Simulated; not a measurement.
# PtAl2Se4, PBE: a self-consistent calculation at fixed positions

Program: an electronic-structure code (development build), plane waves with its own PAW datasets. The cell is a known structure type with other elements put in, at an estimated volume. It was generated, and needn't be a real material.

## Input

Lengths are in Å, energies in eV and positions fractional. Keys for the starting density, mixing and convergence are left out.

```yaml
crystal:
  lattice:
    - [0.0, 5.481871, 0.0]
    - [5.481871, 0.0, 0.0]
    - [2.740935, 2.740935, -5.429074]
  atoms:
    - { symbol: Pt, position: [0.0, 0.0, 0.0] }
    - { symbol: Al, position: [0.75, 0.25, 0.5] }
    - { symbol: Se, position: [0.38, 0.39, 0.74] }
    - { symbol: Se, position: [0.61, 0.12, 0.26] }
    - { symbol: Se, position: [0.88, 0.87, 0.74] }
    - { symbol: Se, position: [0.13, 0.62, 0.26] }
    - { symbol: Al, position: [0.5, 0.5, 0.0] }
kpoints:
  mp_grid: { grid: [4, 4, 4], shift: [0.0, 0.0, 0.0] }
magnetization:
  spin_polarized: false
scf:
  occupations: { method: gaussian, width: 0.0432 }
  lower_state_search: "off"
hamiltonian:
  pseudopotentials: { kind: paw }
  xc: pbe
basis:
  ecutwfc: 420
```

## Result

- Free energy: -35477.2963 eV per cell, -5068.1852 eV per atom (its zero depends on the PAW datasets)
- Energy extrapolated to zero smearing: -35477.2902 eV per cell
- Valence electrons: 88
- k-points at the start of the run: 14
- Spin: not polarised

Electrons near each atom are the smooth valence density's integral over a sphere (radii in Å: Pt 1.40, Al 1.40, Se 1.40). The spheres may overlap, only waves up to 11 Å⁻¹ are summed, and the values aren't ionic charges.

| Atom | Electrons |
|---|---|
| Pt 1 | 17.09 |
| Al 2 | 2.38 |
| Se 3 | 15.24 |
| Se 4 | 15.24 |
| Se 5 | 15.24 |
| Se 6 | 15.24 |
| Al 7 | 2.38 |

Long-wave Fourier components of the smooth valence density, as its integral over the cell times exp(-iG·r), in electrons:

| h k l | d, Å | Re | Im |
|---|---|---|---|
| 0 0 1 | 5.429 | 11.7 | 0.00 |
| 0 1 1 | 4.894 | 12.0 | 0.25 |
| 1 0 1 | 4.894 | 12.0 | -0.25 |
| 0 1 0 | 4.894 | 12.0 | -0.25 |
| 1 0 0 | 4.894 | 12.0 | 0.25 |
| 1 1 1 | 3.876 | 13.0 | 0.00 |
| 1 -1 0 | 3.876 | 13.0 | 0.00 |
| 1 1 2 | 3.155 | 12.5 | -44.8 |
| 1 -1 1 | 3.155 | 12.5 | 44.8 |
| 1 -1 -1 | 3.155 | 12.5 | -44.8 |
| 1 1 0 | 3.155 | 12.5 | 44.8 |
| 0 1 2 | 3.020 | 11.5 | -1.24 |
| 1 0 2 | 3.020 | 11.5 | 1.24 |
| 0 1 -1 | 3.020 | 11.5 | 1.24 |

This state isn't known to be the ground state.
